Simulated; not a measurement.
# Cu2S4SnFe, a composed functional: a self-consistent calculation at fixed positions

Program: an electronic-structure code (development build), plane waves with its own PAW datasets. The cell is strained, with displaced atoms. It was generated, and needn't be a real material.

## Input

Lengths are in Å, energies in eV and positions fractional. Keys for the starting density, mixing and convergence are left out.

```yaml
crystal:
  lattice:
    - [5.332438, -0.03022, 0.005128]
    - [-0.03022, 5.38552, 0.028287]
    - [0.005128, 0.028287, 5.265916]
  atoms:
    - { symbol: Cu, position: [0.00136, 0.508304, 0.50389] }
    - { symbol: Cu, position: [0.489492, 0.999369, 0.510794] }
    - { symbol: S, position: [0.313037, 0.283163, 0.213173] }
    - { symbol: S, position: [0.224113, 0.725056, 0.732224] }
    - { symbol: S, position: [0.729823, 0.768727, 0.256925] }
    - { symbol: S, position: [0.729551, 0.284339, 0.75584] }
    - { symbol: Sn, position: [0.995681, 0.021994, 0.012106] }
    - { symbol: Fe, position: [0.464279, 0.557055, 0.018647] }
kpoints:
  mp_grid: { grid: [4, 4, 4], shift: [0.0, 0.5, 0.0] }
magnetization:
  spin_polarized: false
scf:
  occupations: { method: fermi_dirac, width: 0.011 }
  lower_state_search: "off"
hamiltonian:
  pseudopotentials: { kind: paw }
  xc: { exchange: { rpw86: 0.63, rpbe: 0.37 }, correlation: vwn5 }
basis:
  ecutwfc: 420
```

## Result

- Free energy: -27714.3033 eV per cell, -3464.2879 eV per atom (its zero depends on the PAW datasets)
- Energy extrapolated to zero smearing: -27714.3022 eV per cell
- Valence electrons: 92
- k-points at the start of the run: 32
- Spin: not polarised

Electrons near each atom are the smooth valence density's integral over a sphere (radii in Å: Cu 1.40, S 1.32, Sn 1.40, Fe 1.40). The spheres may overlap, only waves up to 11 Å⁻¹ are summed, and the values aren't ionic charges.

| Atom | Electrons |
|---|---|
| Cu 1 | 18.85 |
| Cu 2 | 18.69 |
| S 3 | 5.77 |
| S 4 | 5.72 |
| S 5 | 5.63 |
| S 6 | 5.46 |
| Sn 7 | 12.48 |
| Fe 8 | 16.28 |

Long-wave Fourier components of the smooth valence density, as the integral over the cell of the density times exp(-iG·r), in electrons:

| h k l | d, Å | Re | Im |
|---|---|---|---|
| 0 1 0 | 5.385 | -4.19 | 4.50 |
| 1 0 0 | 5.332 | -4.70 | -3.78 |
| 0 0 1 | 5.266 | -8.59 | -0.80 |
| 1 -1 0 | 3.811 | -11.6 | 5.90 |
| 0 1 1 | 3.785 | -2.07 | 1.05 |
| 1 1 0 | 3.768 | -9.18 | -0.03 |
| 1 0 1 | 3.751 | -3.22 | 0.19 |
| 0 1 -1 | 3.745 | -3.15 | 0.40 |
| 1 0 -1 | 3.743 | -3.38 | -3.75 |
| 1 -1 -1 | 3.096 | 46.1 | 23.1 |
| 1 -1 1 | 3.078 | 50.0 | -4.88 |
| 1 1 1 | 3.077 | 49.2 | 5.06 |
| 1 1 -1 | 3.051 | 47.6 | -9.06 |
| 0 2 0 | 2.692 | 34.8 | -8.75 |

This state isn't known to be the ground state. Spin polarisation was switched off, and a magnetic state may lie much lower.
